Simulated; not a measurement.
# Na2O6Fe4, r2SCAN: a self-consistent calculation at fixed positions

Program: an electronic-structure code (development build), plane waves with its own PAW datasets. The cell matches entry 1529899 of the Crystallography Open Database, at 1.042 times its volume per atom.

## Input

Lengths are in Å, energies in eV and positions fractional. Keys for the starting density, mixing and convergence are left out.

```yaml
crystal:
  lattice:
    - [3.08930797, 0.0, 0.0]
    - [-3.08930797, 5.35083957, 0.0]
    - [0.0, 0.0, 7.88599848]
  atoms:
    - { symbol: Na, position: [0.0, 0.0, 0.5] }
    - { symbol: Na, position: [0.0, 0.5, 0.5] }
    - { symbol: O, position: [0.33333, 0.333335, 0.665] }
    - { symbol: O, position: [0.33333, 0.833335, 0.665] }
    - { symbol: O, position: [0.66667, 0.166665, 0.335] }
    - { symbol: O, position: [0.66667, 0.666665, 0.335] }
    - { symbol: O, position: [0.0, 0.0, 0.0] }
    - { symbol: O, position: [0.0, 0.5, 0.0] }
    - { symbol: Fe, position: [0.33333, 0.333335, 0.1647] }
    - { symbol: Fe, position: [0.33333, 0.833335, 0.1647] }
    - { symbol: Fe, position: [0.66667, 0.166665, 0.8353] }
    - { symbol: Fe, position: [0.66667, 0.666665, 0.8353] }
kpoints:
  mp_grid: { grid: [7, 4, 3], shift: [0.5, 0.0, 0.0] }
magnetization:
  spin_polarized: true
scf:
  occupations: { method: gaussian, width: 0.1897 }
hamiltonian:
  pseudopotentials: { kind: paw }
  xc: r2scan
basis:
  ecutwfc: 500
```

## Result

- Free energy: -24332.9150 eV per cell, -2027.7429 eV per atom (its zero depends on the PAW datasets)
- Energy extrapolated to zero smearing: -24332.8765 eV per cell
- Valence electrons: 118
- k-points at the start of the run: 43 (the crystal's symmetry wasn't imposed)
- Spin: collinear
- Total spin moment of the cell: about -18.0 μB

Electrons near each atom are the smooth valence density's integral over a sphere (radii in Å: Na 1.40, O 0.95, Fe 1.40). The spheres may overlap, only waves up to 11 Å⁻¹ are summed, and the values aren't ionic charges. The spin moments are the program's own, from other spheres that don't overlap.

| Atom | Electrons | Spin moment, μB |
|---|---|---|
| Na 1 | 8.84 | -0.01 |
| Na 2 | 8.84 | -0.01 |
| O 3 | 5.61 | -0.40 |
| O 4 | 5.61 | -0.40 |
| O 5 | 5.61 | -0.40 |
| O 6 | 5.61 | -0.40 |
| O 7 | 5.70 | -0.31 |
| O 8 | 5.70 | -0.31 |
| Fe 9 | 15.10 | -3.77 |
| Fe 10 | 15.10 | -3.77 |
| Fe 11 | 15.10 | -3.77 |
| Fe 12 | 15.10 | -3.77 |

Long-wave Fourier components of the smooth valence density, as its integral over the cell times exp(-iG·r), in electrons:

| h k l | d, Å | Re | Im |
|---|---|---|---|
| 0 0 1 | 7.886 | 13.2 | 0.00 |
| 0 0 2 | 3.943 | -9.35 | 0.00 |
| 0 2 0 | 2.675 | -8.31 | 0.00 |
| 1 0 0 | 2.675 | -8.31 | 0.00 |
| 1 -2 0 | 2.675 | -8.32 | 0.00 |
| 0 0 3 | 2.629 | -29.6 | 0.00 |
| 0 2 1 | 2.534 | 7.52 | 0.00 |
| 0 2 -1 | 2.534 | -29.2 | 0.00 |
| 1 0 1 | 2.534 | -29.2 | 0.00 |
| 1 0 -1 | 2.534 | 7.52 | 0.00 |
| 1 -2 1 | 2.534 | 7.52 | 0.00 |
| 1 -2 -1 | 2.534 | -29.2 | 0.00 |
| 0 2 2 | 2.214 | 68.8 | 0.00 |
| 0 2 -2 | 2.214 | -7.91 | 0.00 |

This state isn't known to be the ground state.
